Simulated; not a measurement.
# Sr6Ge4N4, BLYP: a self-consistent calculation at fixed positions

Program: an electronic-structure code (development build), plane waves with its own PAW datasets. The cell is a slab in vacuum. It was generated, and needn't be a real material.

## Input

Lengths are in Å, energies in eV and positions fractional. Keys for the starting density, mixing and convergence are left out.

```yaml
crystal:
  lattice:
    - [3.932927, 0.0, 0.0]
    - [0.049821, 9.763128, 0.0]
    - [0.0, 0.0, 24.08015299]
  atoms:
    - { symbol: Sr, position: [0.257941, 0.845253, 0.43653375] }
    - { symbol: Sr, position: [0.790759, 0.818563, 0.55352412] }
    - { symbol: Sr, position: [0.250825, 0.514148, 0.5131868] }
    - { symbol: Sr, position: [0.787236, 0.175538, 0.49905384] }
    - { symbol: Sr, position: [0.27995, 0.307356, 0.35719854] }
    - { symbol: Sr, position: [0.825032, 0.348001, 0.63579306] }
    - { symbol: Ge, position: [0.309495, 0.103292, 0.58840286] }
    - { symbol: Ge, position: [0.740121, 0.582757, 0.40633901] }
    - { symbol: Ge, position: [0.248185, 0.625247, 0.64701221] }
    - { symbol: Ge, position: [0.746237, 0.024384, 0.35298779] }
    - { symbol: "N", position: [0.312591, 0.272756, 0.56332354] }
    - { symbol: "N", position: [0.765425, 0.368723, 0.43307236] }
    - { symbol: "N", position: [0.271186, 0.983043, 0.52314021] }
    - { symbol: "N", position: [0.685027, 0.677104, 0.47135409] }
kpoints:
  mp_grid: { grid: [5, 2, 1], shift: [0.5, 0.0, 0.0] }
magnetization:
  spin_polarized: false
scf:
  occupations: { method: fermi_dirac }
  lower_state_search: "off"
hamiltonian:
  pseudopotentials: { kind: paw }
  xc: blyp
efield:
  axis: 3
  dipole_correction: true
  amplitude: -0.289
basis:
  ecutwfc: 420
```

## Result

- Free energy: -40107.0437 eV per cell, -2864.7888 eV per atom (its zero depends on the PAW datasets)
- Energy extrapolated to zero smearing: -40106.8597 eV per cell
- Valence electrons: 136
- k-points at the start of the run: 6
- Spin: not polarised

Electrons near each atom are the smooth valence density's integral over a sphere (radii in Å: Sr 1.40, Ge 1.40, N 1.02). The spheres may overlap, only waves up to 11 Å⁻¹ are summed, and the values aren't ionic charges.

| Atom | Electrons |
|---|---|
| Sr 1 | 8.14 |
| Sr 2 | 8.12 |
| Sr 3 | 8.08 |
| Sr 4 | 8.16 |
| Sr 5 | 7.99 |
| Sr 6 | 8.04 |
| Ge 7 | 13.61 |
| Ge 8 | 13.19 |
| Ge 9 | 12.60 |
| Ge 10 | 12.58 |
| N 11 | 4.93 |
| N 12 | 4.62 |
| N 13 | 4.78 |
| N 14 | 4.91 |

Long-wave Fourier components of the smooth valence density, as its integral over the cell times exp(-iG·r), in electrons:

| h k l | d, Å | Re | Im |
|---|---|---|---|
| 0 0 1 | 24.080 | -110 | -0.63 |
| 0 0 2 | 12.040 | 49.1 | 0.10 |
| 0 1 0 | 9.763 | -2.78 | -4.67 |
| 0 1 1 | 9.048 | 0.09 | -4.49 |
| 0 1 -1 | 9.048 | 2.49 | 9.41 |
| 0 0 3 | 8.027 | 6.70 | 1.77 |
| 0 1 2 | 7.583 | -1.36 | 4.52 |
| 0 1 -2 | 7.583 | 5.41 | 0.19 |
| 0 1 3 | 6.200 | 8.12 | 7.88 |
| 0 1 -3 | 6.200 | -17.4 | -19.9 |
| 0 0 4 | 6.020 | -28.9 | -3.96 |
| 0 1 4 | 5.124 | -14.9 | -22.8 |
| 0 1 -4 | 5.124 | 24.4 | 34.4 |
| 0 2 0 | 4.882 | 5.70 | -18.1 |

This state isn't known to be the ground state.
